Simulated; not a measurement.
# Cl6Dy2, a composed functional: a self-consistent calculation at fixed positions

Program: an electronic-structure code (development build), plane waves with its own PAW datasets. The cell is strained, with displaced atoms. It was generated, and needn't be a real material.

## Input

Lengths are in Å, energies in eV and positions fractional. Keys for the starting density, mixing and convergence are left out.

```yaml
crystal:
  lattice:
    - [3.979884, -0.003638, 0.02228]
    - [1.995574, -5.944059, 0.02632]
    - [-0.04967, 0.02186, -8.80443]
  atoms:
    - { symbol: Cl, position: [0.564463, 0.823123, 0.736525] }
    - { symbol: Cl, position: [0.396666, 0.179854, 0.256272] }
    - { symbol: Cl, position: [0.164882, 0.699379, 0.44266] }
    - { symbol: Cl, position: [0.85571, 0.301327, 0.94708] }
    - { symbol: Cl, position: [0.865895, 0.28302, 0.578628] }
    - { symbol: Cl, position: [0.146131, 0.696459, 0.059686] }
    - { symbol: Dy, position: [0.244643, 0.501947, 0.755725] }
    - { symbol: Dy, position: [0.748875, 0.466105, 0.237111] }
kpoints:
  mp_grid: { grid: [5, 3, 2], shift: [0.5, 0.0, 0.5] }
magnetization:
  spin_polarized: false
scf:
  occupations: { method: gaussian, width: 0.0474 }
  lower_state_search: "off"
hamiltonian:
  pseudopotentials: { kind: paw }
  xc: { exchange: { pbe: 0.37, rpbe: 0.63 }, correlation: lyp }
basis:
  ecutwfc: 420
```

## Result

- Free energy: -27714.8816 eV per cell, -3464.3602 eV per atom (its zero depends on the PAW datasets)
- Energy extrapolated to zero smearing: -27714.8452 eV per cell
- Valence electrons: 82
- k-points at the start of the run: 15
- Spin: not polarised

Electrons near each atom are the smooth valence density's integral over a sphere (radii in Å: Cl 1.28, Dy 1.40). The spheres may overlap, only waves up to 11 Å⁻¹ are summed, and the values aren't ionic charges.

| Atom | Electrons |
|---|---|
| Cl 1 | 6.20 |
| Cl 2 | 6.26 |
| Cl 3 | 6.18 |
| Cl 4 | 6.26 |
| Cl 5 | 6.21 |
| Cl 6 | 6.23 |
| Dy 7 | 17.65 |
| Dy 8 | 17.69 |

Long-wave Fourier components of the smooth valence density, as the integral over the cell of the density times exp(-iG·r), in electrons:

| h k l | d, Å | Re | Im |
|---|---|---|---|
| 0 0 1 | 8.804 | 1.71 | 0.57 |
| 0 1 0 | 5.942 | -35.5 | -3.61 |
| 0 1 -1 | 4.937 | 2.66 | -0.60 |
| 0 1 1 | 4.914 | -8.39 | -0.87 |
| 0 0 2 | 4.402 | -26.2 | -3.10 |
| 1 1 0 | 3.776 | 6.06 | -0.75 |
| 1 0 0 | 3.772 | 3.50 | -1.51 |
| 0 1 -2 | 3.546 | 20.6 | 2.31 |
| 0 1 2 | 3.529 | 19.5 | 4.37 |
| 1 1 -1 | 3.486 | 17.4 | 2.14 |
| 1 0 -1 | 3.478 | -17.2 | 0.69 |
| 1 0 1 | 3.456 | 18.8 | 1.76 |
| 1 1 1 | 3.455 | -16.9 | -3.09 |
| 0 2 0 | 2.971 | 8.28 | 4.27 |

This state isn't known to be the ground state. Spin polarisation was switched off, and a magnetic state may lie much lower.
